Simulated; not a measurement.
# Hf2Te2Ge2, a composed functional: a self-consistent calculation at fixed positions

Program: an electronic-structure code (development build), plane waves with its own PAW datasets. The cell is a slab in vacuum. It was generated, and needn't be a real material.

## Input

Lengths are in Å, energies in eV and positions fractional. Keys for the starting density, mixing and convergence are left out.

```yaml
crystal:
  lattice:
    - [3.887844, 0.0, 0.0]
    - [-0.004233, -9.382577, 0.0]
    - [0.0, 0.0, 13.988875]
  atoms:
    - { symbol: Hf, position: [0.573278, 0.196118, 0.024803] }
    - { symbol: Hf, position: [0.026333, 0.755996, 0.022243] }
    - { symbol: Te, position: [0.480941, 0.521656, 0.13404] }
    - { symbol: Te, position: [0.924609, 0.251576, 0.181701] }
    - { symbol: Ge, position: [0.950473, 0.861872, 0.213062] }
    - { symbol: Ge, position: [0.497186, 0.910563, 0.09578] }
kpoints:
  mp_grid: { grid: [5, 2, 1], shift: [0.5, 0.5, 0.0] }
magnetization:
  spin_polarized: false
scf:
  occupations: { method: fermi_dirac }
  lower_state_search: "off"
hamiltonian:
  pseudopotentials: { kind: paw }
  xc: { exchange: { b88: 0.9, pbe: 0.1 }, correlation: pbe }
basis:
  ecutwfc: 420
```

## Result

- Free energy: -54108.5369 eV per cell, -9018.0895 eV per atom (its zero depends on the PAW datasets)
- Energy extrapolated to zero smearing: -54108.4302 eV per cell
- Valence electrons: 112
- k-points at the start of the run: 5
- Spin: not polarised

Electrons near each atom are the smooth valence density's integral over a sphere (radii in Å: Hf 1.40, Te 1.40, Ge 1.40). The spheres may overlap, only waves up to 11 Å⁻¹ are summed, and the values aren't ionic charges.

| Atom | Electrons |
|---|---|
| Hf 1 | 23.71 |
| Hf 2 | 23.83 |
| Te 3 | 13.98 |
| Te 4 | 14.11 |
| Ge 5 | 12.67 |
| Ge 6 | 13.17 |

Long-wave Fourier components of the smooth valence density, as the integral over the cell of the density times exp(-iG·r), in electrons:

| h k l | d, Å | Re | Im |
|---|---|---|---|
| 0 0 1 | 13.989 | 81.4 | -54.4 |
| 0 1 0 | 9.383 | 14.1 | 5.69 |
| 0 1 1 | 7.792 | 12.0 | -0.23 |
| 0 1 -1 | 7.792 | 8.50 | 9.62 |
| 0 0 2 | 6.994 | 27.6 | -56.8 |
| 0 1 2 | 5.608 | 8.05 | 1.51 |
| 0 1 -2 | 5.608 | 4.47 | 6.54 |
| 0 2 0 | 4.691 | -35.2 | 7.26 |
| 0 0 3 | 4.663 | 6.30 | -25.1 |
| 0 2 1 | 4.448 | -17.6 | 4.61 |
| 0 2 -1 | 4.448 | -43.2 | -9.16 |
| 0 1 3 | 4.176 | 12.9 | 4.23 |
| 0 1 -3 | 4.176 | 6.36 | 5.12 |
| 0 2 2 | 3.896 | -16.7 | -11.6 |

This state isn't known to be the ground state.
